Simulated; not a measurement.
# C4OSnH10, r2SCAN: a self-consistent calculation at fixed positions

Program: an electronic-structure code (development build), plane waves with its own PAW datasets. The system is an isolated atom, molecule or cluster in a periodic box.

## Input

Lengths are in Å, energies in eV and positions fractional. Keys for the starting density, mixing and convergence are left out.

```yaml
crystal:
  lattice:
    - [11.341321, 0.0, 0.0]
    - [0.0, 13.310367, 0.0]
    - [0.0, 0.0, 13.532641]
  atoms:
    - { symbol: C, position: [0.502885018, 0.449382206, 0.392554205] }
    - { symbol: O, position: [0.424854727, 0.388687314, 0.44464054] }
    - { symbol: C, position: [0.458797478, 0.365434303, 0.541676953] }
    - { symbol: Sn, position: [0.503295744, 0.503612866, 0.61564482] }
    - { symbol: C, position: [0.527033275, 0.607920281, 0.489636259] }
    - { symbol: C, position: [0.480164209, 0.55949005, 0.399971205] }
    - { symbol: H, position: [0.506612859, 0.418056852, 0.314179641] }
    - { symbol: H, position: [0.59404254, 0.434662904, 0.421551143] }
    - { symbol: H, position: [0.38824651, 0.331273427, 0.573013552] }
    - { symbol: H, position: [0.525550794, 0.319426223, 0.535941706] }
    - { symbol: H, position: [0.625115957, 0.488270161, 0.67957407] }
    - { symbol: H, position: [0.374884043, 0.542527189, 0.685820359] }
    - { symbol: H, position: [0.478886306, 0.680573777, 0.507025024] }
    - { symbol: H, position: [0.613405137, 0.619558224, 0.47943628] }
    - { symbol: H, position: [0.520616027, 0.599976601, 0.334385184] }
    - { symbol: H, position: [0.378098587, 0.568303898, 0.399683603] }
kpoints:
  mp_grid: { grid: [1, 1, 1], shift: [0.0, 0.0, 0.0] }
magnetization:
  spin_polarized: false
scf:
  occupations: { method: methfessel_paxton, width: 0.0106 }
  lower_state_search: "off"
hamiltonian:
  pseudopotentials: { kind: paw }
  xc: r2scan
basis:
  ecutwfc: 500
```

## Result

- Free energy: -7770.6803 eV per cell, -485.6675 eV per atom (its zero depends on the PAW datasets)
- Energy extrapolated to zero smearing: -7770.6803 eV per cell
- Valence electrons: 46
- k-points at the start of the run: 1
- Spin: not polarised

Electrons near each atom are the smooth valence density's integral over a sphere (radii in Å: C 1.06, O 0.95, Sn 1.40, H 0.66). The spheres may overlap, only waves up to 11 Å⁻¹ are summed, and the values aren't ionic charges.

| Atom | Electrons |
|---|---|
| C 1 | 4.85 |
| O 2 | 6.05 |
| C 3 | 4.86 |
| Sn 4 | 12.59 |
| C 5 | 4.56 |
| C 6 | 4.68 |
| H 7 | 0.84 |
| H 8 | 0.87 |
| H 9 | 0.99 |
| H 10 | 1.05 |
| H 11 | 0.69 |
| H 12 | 0.62 |
| H 13 | 0.83 |
| H 14 | 1.01 |
| H 15 | 0.84 |
| H 16 | 0.81 |

Long-wave Fourier components of the smooth valence density, as its integral over the cell times exp(-iG·r), in electrons:

| h k l | d, Å | Re | Im |
|---|---|---|---|
| 0 0 1 | 13.533 | -36.6 | 2.58 |
| 0 1 0 | 13.310 | -38.3 | -3.67 |
| 1 0 0 | 11.341 | -41.9 | -3.19 |
| 0 1 1 | 9.489 | 29.8 | 0.48 |
| 0 1 -1 | 9.489 | 29.9 | 6.37 |
| 1 0 1 | 8.692 | 32.7 | 0.61 |
| 1 0 -1 | 8.692 | 34.2 | 5.08 |
| 1 1 0 | 8.633 | 32.3 | 5.30 |
| 1 -1 0 | 8.633 | 37.7 | -1.03 |
| 1 1 1 | 7.278 | -23.9 | -2.05 |
| 1 1 -1 | 7.278 | -25.4 | -7.64 |
| 1 -1 1 | 7.278 | -29.3 | 3.40 |
| 1 -1 -1 | 7.278 | -30.8 | -1.37 |
| 0 0 2 | 6.766 | 16.0 | -2.20 |

This state isn't known to be the ground state.
